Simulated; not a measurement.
# Ca2Ir4, PBE0: a self-consistent calculation at fixed positions

Program: an electronic-structure code (development build), plane waves with its own PAW datasets. The cell is a known structure type with other elements put in, then strained and with its atoms displaced. It was generated, and needn't be a real material.

## Input

Lengths are in Å, energies in eV and positions fractional. Keys for the starting density, mixing and convergence are left out.

```yaml
crystal:
  lattice:
    - [0.015565, 3.93038, 3.808507]
    - [3.984004, -0.069666, 3.893738]
    - [3.828259, 3.859866, 0.086079]
  atoms:
    - { symbol: Ca, position: [0.993366, 0.016233, 0.986002] }
    - { symbol: Ca, position: [0.261174, 0.261223, 0.261249] }
    - { symbol: Ir, position: [0.661056, 0.602178, 0.63715] }
    - { symbol: Ir, position: [0.097696, 0.649682, 0.609221] }
    - { symbol: Ir, position: [0.628957, 0.637075, 0.096258] }
    - { symbol: Ir, position: [0.614206, 0.12757, 0.633984] }
kpoints:
  mp_grid: { grid: [2, 2, 3], shift: [0, 0, 0] }
magnetization:
  spin_polarized: false
scf:
  occupations: { method: fermi_dirac }
hamiltonian:
  pseudopotentials: { kind: paw }
  xc: pbe0
basis:
  ecutwfc: 420
```

## Result

The hybrid ran on the mesh above. Its free energy and density were then corrected to a 4×4×4 mesh, by adding the change that a PBE run showed between the two meshes.

- Free energy: -51374.1373 eV per cell, -8562.3562 eV per atom (its zero depends on the PAW datasets)
- Valence electrons: 88
- k-points at the start of the run: 8
- Spin: not polarised

Electrons near each atom are the smooth valence density's integral over a sphere (radii in Å: Ca 1.40, Ir 1.40). The spheres may overlap, only waves up to 11 Å⁻¹ are summed, and the values aren't ionic charges.

| Atom | Electrons |
|---|---|
| Ca 1 | 8.49 |
| Ca 2 | 8.49 |
| Ir 3 | 16.07 |
| Ir 4 | 16.04 |
| Ir 5 | 16.04 |
| Ir 6 | 15.93 |

Long-wave Fourier components of the smooth valence density, as its integral over the cell times exp(-iG·r), in electrons:

| h k l | d, Å | Re | Im |
|---|---|---|---|
| 0 1 0 | 4.596 | -11.1 | 11.2 |
| 1 1 1 | 4.491 | -6.57 | -14.7 |
| 1 0 0 | 4.461 | -8.43 | 14.8 |
| 0 0 1 | 4.357 | -9.84 | 13.9 |
| 1 0 1 | 3.928 | -8.75 | 1.74 |
| 0 1 1 | 3.894 | -0.20 | 0.81 |
| 1 1 0 | 3.805 | -3.00 | 0.66 |
| 1 -1 0 | 2.816 | 10.2 | -5.93 |
| 1 2 1 | 2.784 | 10.0 | -1.79 |
| 2 1 1 | 2.735 | 10.8 | 0.83 |
| 0 1 -1 | 2.731 | 9.75 | 0.73 |
| 1 1 2 | 2.717 | 10.1 | 0.31 |
| 1 0 -1 | 2.663 | 9.90 | 0.70 |
| 0 2 1 | 2.398 | 16.7 | 13.8 |

This state isn't known to be the ground state.
